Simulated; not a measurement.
# Sc6Te2Rh, r2SCAN: a self-consistent calculation at fixed positions

Program: an electronic-structure code (development build), plane waves with its own PAW datasets. The cell is a crystal's, with a point defect. It was generated, and needn't be a real material.

## Input

Lengths are in Å, energies in eV and positions fractional. Keys for the starting density, mixing and convergence are left out.

```yaml
crystal:
  lattice:
    - [3.834628, 6.640916, 0.002486]
    - [-3.836253, 6.641855, -0.019978]
    - [0.01117, -0.005022, 3.777924]
  atoms:
    - { symbol: Sc, position: [0.239436, 0.768167, 0.986196] }
    - { symbol: Sc, position: [0.746721, 0.010856, 0.994222] }
    - { symbol: Te, position: [0.016727, 0.243943, 0.012542] }
    - { symbol: Sc, position: [0.604578, 0.399316, 0.508125] }
    - { symbol: Sc, position: [0.403983, 0.996693, 0.490943] }
    - { symbol: Sc, position: [0.996952, 0.596438, 0.472085] }
    - { symbol: Rh, position: [0.990341, 0.999338, 0.471906] }
    - { symbol: Sc, position: [0.336435, 0.348068, 0.981547] }
    - { symbol: Te, position: [0.676567, 0.663909, 0.963733] }
kpoints:
  mp_grid: { grid: [3, 3, 5], shift: [0.0, 0.5, 0.5] }
magnetization:
  spin_polarized: false
scf:
  occupations: { method: fermi_dirac }
  lower_state_search: "off"
hamiltonian:
  pseudopotentials: { kind: paw }
  xc: r2scan
basis:
  ecutwfc: 500
```

## Result

- Free energy: -33253.3709 eV per cell, -3694.8190 eV per atom (its zero depends on the PAW datasets)
- Energy extrapolated to zero smearing: -33253.2463 eV per cell
- Valence electrons: 115
- k-points at the start of the run: 23
- Spin: not polarised

Electrons near each atom are the smooth valence density's integral over a sphere (radii in Å: Sc 1.40, Te 1.40, Rh 1.40). The spheres may overlap, only waves up to 11 Å⁻¹ are summed, and the values aren't ionic charges.

| Atom | Electrons |
|---|---|
| Sc 1 | 9.62 |
| Sc 2 | 9.65 |
| Te 3 | 14.28 |
| Sc 4 | 9.50 |
| Sc 5 | 9.48 |
| Sc 6 | 9.51 |
| Rh 7 | 16.51 |
| Sc 8 | 9.68 |
| Te 9 | 14.36 |

Long-wave Fourier components of the smooth valence density, as its integral over the cell times exp(-iG·r), in electrons:

| h k l | d, Å | Re | Im |
|---|---|---|---|
| 0 1 0 | 6.643 | 7.77 | -0.90 |
| 1 0 0 | 6.642 | 12.7 | 4.41 |
| 1 1 0 | 6.641 | 6.91 | -7.33 |
| 1 -1 0 | 3.835 | 14.7 | 1.77 |
| 1 2 0 | 3.835 | 12.8 | -1.42 |
| 2 1 0 | 3.834 | 12.4 | -3.10 |
| 0 0 1 | 3.778 | 9.62 | -0.14 |
| 0 2 0 | 3.322 | 5.70 | -2.20 |
| 2 0 0 | 3.321 | 9.69 | -4.03 |
| 2 2 0 | 3.321 | 4.05 | 7.11 |
| 0 1 -1 | 3.293 | -6.54 | 2.19 |
| 1 0 1 | 3.289 | -6.09 | -4.38 |
| 1 1 -1 | 3.288 | -9.51 | -4.87 |
| 1 1 1 | 3.280 | -7.95 | -7.45 |

This state isn't known to be the ground state.
